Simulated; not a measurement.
# HfSn6Fe6, PBE: a self-consistent calculation at fixed positions

Program: an electronic-structure code (development build), plane waves with its own PAW datasets. The cell is a known structure type with other elements put in, at an estimated volume. It was generated, and needn't be a real material.

## Input

Lengths are in Å, energies in eV and positions fractional. Keys for the starting density, mixing and convergence are left out.

```yaml
crystal:
  lattice:
    - [5.39608, 0.0, 0.0]
    - [-2.69804, 4.673145, 0.0]
    - [0.0, 0.0, 8.606774]
  atoms:
    - { symbol: Hf, position: [0.0, 0.0, 0.0] }
    - { symbol: Sn, position: [0.3333, 0.6667, 0.5] }
    - { symbol: Sn, position: [0.6666, 0.3333, 0.5] }
    - { symbol: Sn, position: [0.3333, 0.6667, 0.0] }
    - { symbol: Sn, position: [0.6666, 0.3333, 0.0] }
    - { symbol: Sn, position: [0.0, 0.0, 0.341] }
    - { symbol: Sn, position: [0.0, 0.0, 0.659] }
    - { symbol: Fe, position: [0.5, 0.0, 0.248] }
    - { symbol: Fe, position: [0.5, 0.5, 0.248] }
    - { symbol: Fe, position: [0.0, 0.5, 0.248] }
    - { symbol: Fe, position: [0.0, 0.5, 0.752] }
    - { symbol: Fe, position: [0.5, 0.5, 0.752] }
    - { symbol: Fe, position: [0.5, 0.0, 0.752] }
kpoints:
  mp_grid: { grid: [4, 4, 2], shift: [0.0, 0.0, 0.5] }
magnetization:
  spin_polarized: false
scf:
  occupations: { method: fermi_dirac, width: 0.1296 }
  lower_state_search: "off"
hamiltonian:
  pseudopotentials: { kind: paw }
  xc: pbe
basis:
  ecutwfc: 420
```

## Result

- Free energy: -78748.1294 eV per cell, -6057.5484 eV per atom (its zero depends on the PAW datasets)
- Energy extrapolated to zero smearing: -78747.4764 eV per cell
- Valence electrons: 206
- k-points at the start of the run: 7
- Spin: not polarised

Electrons near each atom are the smooth valence density's integral over a sphere (radii in Å: Hf 1.40, Sn 1.40, Fe 1.40). The spheres may overlap, only waves up to 11 Å⁻¹ are summed, and the values aren't ionic charges.

| Atom | Electrons |
|---|---|
| Hf 1 | 23.79 |
| Sn 2 | 12.46 |
| Sn 3 | 12.46 |
| Sn 4 | 12.57 |
| Sn 5 | 12.57 |
| Sn 6 | 12.41 |
| Sn 7 | 12.41 |
| Fe 8 | 15.78 |
| Fe 9 | 15.78 |
| Fe 10 | 15.78 |
| Fe 11 | 15.78 |
| Fe 12 | 15.78 |
| Fe 13 | 15.78 |

Long-wave Fourier components of the smooth valence density, as its integral over the cell times exp(-iG·r), in electrons:

| h k l | d, Å | Re | Im |
|---|---|---|---|
| 0 0 1 | 8.607 | 11.7 | 0.00 |
| 0 1 0 | 4.673 | -6.10 | 0.00 |
| 1 0 0 | 4.673 | -6.12 | -0.01 |
| 1 -1 0 | 4.673 | -6.12 | -0.01 |
| 0 0 2 | 4.303 | -26.9 | 0.00 |
| 0 1 1 | 4.107 | 9.11 | 0.00 |
| 0 1 -1 | 4.107 | 9.11 | 0.00 |
| 1 0 1 | 4.107 | 9.11 | 0.00 |
| 1 0 -1 | 4.107 | 9.11 | 0.00 |
| 1 -1 1 | 4.107 | 9.11 | 0.00 |
| 1 -1 -1 | 4.107 | 9.11 | 0.00 |
| 0 1 2 | 3.166 | 17.4 | 0.00 |
| 0 1 -2 | 3.166 | 17.4 | 0.00 |
| 1 0 2 | 3.166 | 17.4 | -0.01 |

This state isn't known to be the ground state.
